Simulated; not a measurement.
# Zn2Pd2Mn4Ni4, PBE: a self-consistent calculation at fixed positions

Program: an electronic-structure code (development build), plane waves with its own PAW datasets. The cell is a stack of two films. It was generated, and needn't be a real material.

## Input

Lengths are in Å, energies in eV and positions fractional. Keys for the starting density, mixing and convergence are left out.

```yaml
crystal:
  lattice:
    - [3.478262, -0.023811, -0.024546]
    - [0.027147, -3.861654, -0.040512]
    - [-0.086924, 0.125835, 12.540769]
  atoms:
    - { symbol: Zn, position: [0.900196, 0.597519, 0.083238] }
    - { symbol: Zn, position: [0.888141, 0.096056, 0.26017] }
    - { symbol: Pd, position: [0.394467, 0.603546, 0.264584] }
    - { symbol: Pd, position: [0.394062, 0.110693, 0.087175] }
    - { symbol: Mn, position: [0.436531, 0.023742, 0.612346] }
    - { symbol: Mn, position: [0.402559, 0.019318, 0.907193] }
    - { symbol: Mn, position: [0.434231, 0.50991, 0.472499] }
    - { symbol: Mn, position: [0.416918, 0.522186, 0.763342] }
    - { symbol: Ni, position: [0.921865, 0.508513, 0.617588] }
    - { symbol: Ni, position: [0.931973, 0.519664, 0.909966] }
    - { symbol: Ni, position: [0.926397, 0.018791, 0.470402] }
    - { symbol: Ni, position: [0.929814, 0.008045, 0.760673] }
kpoints:
  mp_grid: { grid: [5, 5, 2], shift: [0.5, 0.5, 0.0] }
magnetization:
  spin_polarized: false
scf:
  occupations: { method: fermi_dirac }
  lower_state_search: "off"
hamiltonian:
  pseudopotentials: { kind: paw }
  xc: pbe
basis:
  ecutwfc: 420
```

## Result

- Free energy: -59534.5417 eV per cell, -4961.2118 eV per atom (its zero depends on the PAW datasets)
- Energy extrapolated to zero smearing: -59534.2018 eV per cell
- Valence electrons: 192
- k-points at the start of the run: 26
- Spin: not polarised

Electrons near each atom are the smooth valence density's integral over a sphere (radii in Å: Zn 1.40, Pd 1.40, Mn 1.40, Ni 1.38). The spheres may overlap, only waves up to 11 Å⁻¹ are summed, and the values aren't ionic charges.

| Atom | Electrons |
|---|---|
| Zn 1 | 11.46 |
| Zn 2 | 11.29 |
| Pd 3 | 17.28 |
| Pd 4 | 17.45 |
| Mn 5 | 14.66 |
| Mn 6 | 14.64 |
| Mn 7 | 14.42 |
| Mn 8 | 14.64 |
| Ni 9 | 17.80 |
| Ni 10 | 17.72 |
| Ni 11 | 17.55 |
| Ni 12 | 17.78 |

Long-wave Fourier components of the smooth valence density, as its integral over the cell times exp(-iG·r), in electrons:

| h k l | d, Å | Re | Im |
|---|---|---|---|
| 0 0 1 | 12.538 | -3.71 | 21.3 |
| 0 0 2 | 6.269 | 0.76 | -6.66 |
| 0 0 3 | 4.179 | -13.6 | 8.30 |
| 0 1 0 | 3.861 | -0.43 | -1.08 |
| 0 1 -1 | 3.711 | -1.34 | -0.82 |
| 0 1 1 | 3.669 | -0.70 | -0.94 |
| 1 0 0 | 3.478 | 6.27 | -0.25 |
| 1 0 -1 | 3.363 | 2.64 | -17.0 |
| 1 0 1 | 3.339 | -7.32 | 5.46 |
| 0 1 -2 | 3.318 | 5.97 | -4.29 |
| 0 1 2 | 3.258 | -2.99 | -6.11 |
| 0 0 4 | 3.135 | 10.2 | -2.43 |
| 1 0 -2 | 3.059 | 1.97 | -1.74 |
| 1 0 2 | 3.023 | 3.10 | 5.64 |

This state isn't known to be the ground state.
